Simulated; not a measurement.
# SOAl, r2SCAN: a self-consistent calculation at fixed positions

Program: an electronic-structure code (development build), plane waves with its own PAW datasets. The system is an isolated atom, molecule or cluster in a periodic box.

## Input

Lengths are in Å, energies in eV and positions fractional. Keys for the starting density, mixing and convergence are left out.

```yaml
crystal:
  lattice:
    - [12.618532, 0.0, 0.0]
    - [0.0, 12.618532, 0.0]
    - [0.0, 0.0, 12.618532]
  atoms:
    - { symbol: S, position: [0.441986217, 0.40316832, 0.502016031] }
    - { symbol: O, position: [0.5, 0.5, 0.5] }
    - { symbol: Al, position: [0.498031026, 0.628547557, 0.541403621] }
kpoints:
  mp_grid: { grid: [1, 1, 1], shift: [0.0, 0.0, 0.0] }
magnetization:
  spin_polarized: false
scf:
  occupations: { method: methfessel_paxton, width: 0.1232 }
  lower_state_search: "off"
hamiltonian:
  pseudopotentials: { kind: paw }
  xc: r2scan
total_charge: -1
basis:
  ecutwfc: 500
```

## Result

- Free energy: -2012.8031 eV per cell, -670.9344 eV per atom (its zero depends on the PAW datasets)
- Energy extrapolated to zero smearing: -2012.8031 eV per cell
- Valence electrons: 16
- k-points at the start of the run: 1
- Spin: not polarised

Electrons near each atom are the smooth valence density's integral over a sphere (radii in Å: S 1.32, O 0.95, Al 1.40). The spheres may overlap, only waves up to 11 Å⁻¹ are summed, and the values aren't ionic charges.

| Atom | Electrons |
|---|---|
| S 1 | 6.65 |
| O 2 | 6.12 |
| Al 3 | 2.49 |

Long-wave Fourier components of the smooth valence density, as its integral over the cell times exp(-iG·r), in electrons:

| h k l | d, Å | Re | Im |
|---|---|---|---|
| 0 0 1 | 12.618 | -15.0 | 0.81 |
| 0 1 0 | 12.618 | -13.0 | -1.58 |
| 1 0 0 | 12.618 | -14.7 | -2.25 |
| 0 1 1 | 8.923 | 11.8 | 1.15 |
| 0 1 -1 | 8.923 | 12.8 | 2.12 |
| 1 0 1 | 8.923 | 13.9 | 1.40 |
| 1 0 -1 | 8.923 | 13.8 | 2.84 |
| 1 1 0 | 8.923 | 10.7 | 3.10 |
| 1 -1 0 | 8.923 | 13.3 | 0.43 |
| 1 1 1 | 7.285 | -9.84 | -2.66 |
| 1 1 -1 | 7.285 | -10.7 | -3.45 |
| 1 -1 1 | 7.285 | -13.0 | 0.20 |
| 1 -1 -1 | 7.285 | -12.1 | -0.73 |
| 0 0 2 | 6.309 | 12.6 | -1.15 |

This state isn't known to be the ground state.
